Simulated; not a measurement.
# Si2Sb2O10Ca2, r2SCAN: a self-consistent calculation at fixed positions

Program: an electronic-structure code (development build), plane waves with its own PAW datasets. The cell is a known structure type with other elements put in, at an estimated volume. It was generated, and needn't be a real material.

## Input

Lengths are in Å, energies in eV and positions fractional. Keys for the starting density, mixing and convergence are left out.

```yaml
crystal:
  lattice:
    - [-7.251448, 0.0, 0.0]
    - [-1.342862, -4.516813, 3.103182]
    - [-1.342862, 4.516813, 3.103182]
  atoms:
    - { symbol: Si, position: [0.25, 0.8165, 0.1835] }
    - { symbol: Si, position: [0.75, 0.1835, 0.8165] }
    - { symbol: Sb, position: [0.5, 0.5, 0.5] }
    - { symbol: Sb, position: [0.0, 0.5, 0.5] }
    - { symbol: O, position: [0.25, 0.4133, 0.5867] }
    - { symbol: O, position: [0.75, 0.5867, 0.4133] }
    - { symbol: O, position: [0.0875, 0.1084, 0.2426] }
    - { symbol: O, position: [0.4125, 0.7574, 0.8916] }
    - { symbol: O, position: [0.9125, 0.8916, 0.7574] }
    - { symbol: O, position: [0.5875, 0.2426, 0.1084] }
    - { symbol: O, position: [0.6276, 0.18, 0.6028] }
    - { symbol: O, position: [0.8724, 0.3972, 0.82] }
    - { symbol: O, position: [0.3724, 0.82, 0.3972] }
    - { symbol: O, position: [0.1276, 0.6028, 0.18] }
    - { symbol: Ca, position: [0.75, 0.8383, 0.1617] }
    - { symbol: Ca, position: [0.25, 0.1617, 0.8383] }
kpoints:
  mp_grid: { grid: [3, 4, 4], shift: [0.5, 0.5, 0.5] }
magnetization:
  spin_polarized: false
scf:
  occupations: { method: gaussian, width: 0.1554 }
  lower_state_search: "off"
hamiltonian:
  pseudopotentials: { kind: paw }
  xc: r2scan
basis:
  ecutwfc: 500
```

## Result

- Free energy: -23618.7152 eV per cell, -1476.1697 eV per atom (its zero depends on the PAW datasets)
- Energy extrapolated to zero smearing: -23618.7074 eV per cell
- Valence electrons: 118
- k-points at the start of the run: 16
- Spin: not polarised

Electrons near each atom are the smooth valence density's integral over a sphere (radii in Å: Si 1.40, Sb 1.40, O 0.95, Ca 1.40). The spheres may overlap, only waves up to 11 Å⁻¹ are summed, and the values aren't ionic charges.

| Atom | Electrons |
|---|---|
| Si 1 | 6.64 |
| Si 2 | 6.64 |
| Sb 3 | 13.52 |
| Sb 4 | 13.52 |
| O 5 | 5.83 |
| O 6 | 5.83 |
| O 7 | 5.85 |
| O 8 | 5.85 |
| O 9 | 5.85 |
| O 10 | 5.85 |
| O 11 | 5.86 |
| O 12 | 5.86 |
| O 13 | 5.86 |
| O 14 | 5.86 |
| Ca 15 | 8.44 |
| Ca 16 | 8.44 |

Long-wave Fourier components of the smooth valence density, as its integral over the cell times exp(-iG·r), in electrons:

| h k l | d, Å | Re | Im |
|---|---|---|---|
| 0 0 1 | 5.115 | -18.2 | 0.00 |
| 0 1 0 | 5.115 | -18.2 | 0.00 |
| 1 0 1 | 4.905 | 3.07 | 0.00 |
| 1 1 0 | 4.905 | -3.07 | 0.00 |
| 0 1 -1 | 4.517 | 13.6 | 0.00 |
| 1 1 -1 | 3.737 | 0.71 | 0.00 |
| 1 -1 1 | 3.737 | -0.71 | 0.00 |
| 1 0 -1 | 3.535 | 1.47 | 0.00 |
| 1 -1 0 | 3.535 | -1.47 | 0.00 |
| 2 0 1 | 3.332 | -31.1 | 0.00 |
| 2 1 0 | 3.332 | -31.1 | 0.00 |
| 2 0 0 | 3.328 | 2.69 | 0.00 |
| 0 1 1 | 3.103 | 33.4 | 0.00 |
| 2 1 1 | 2.921 | -4.81 | 0.00 |

This state isn't known to be the ground state.
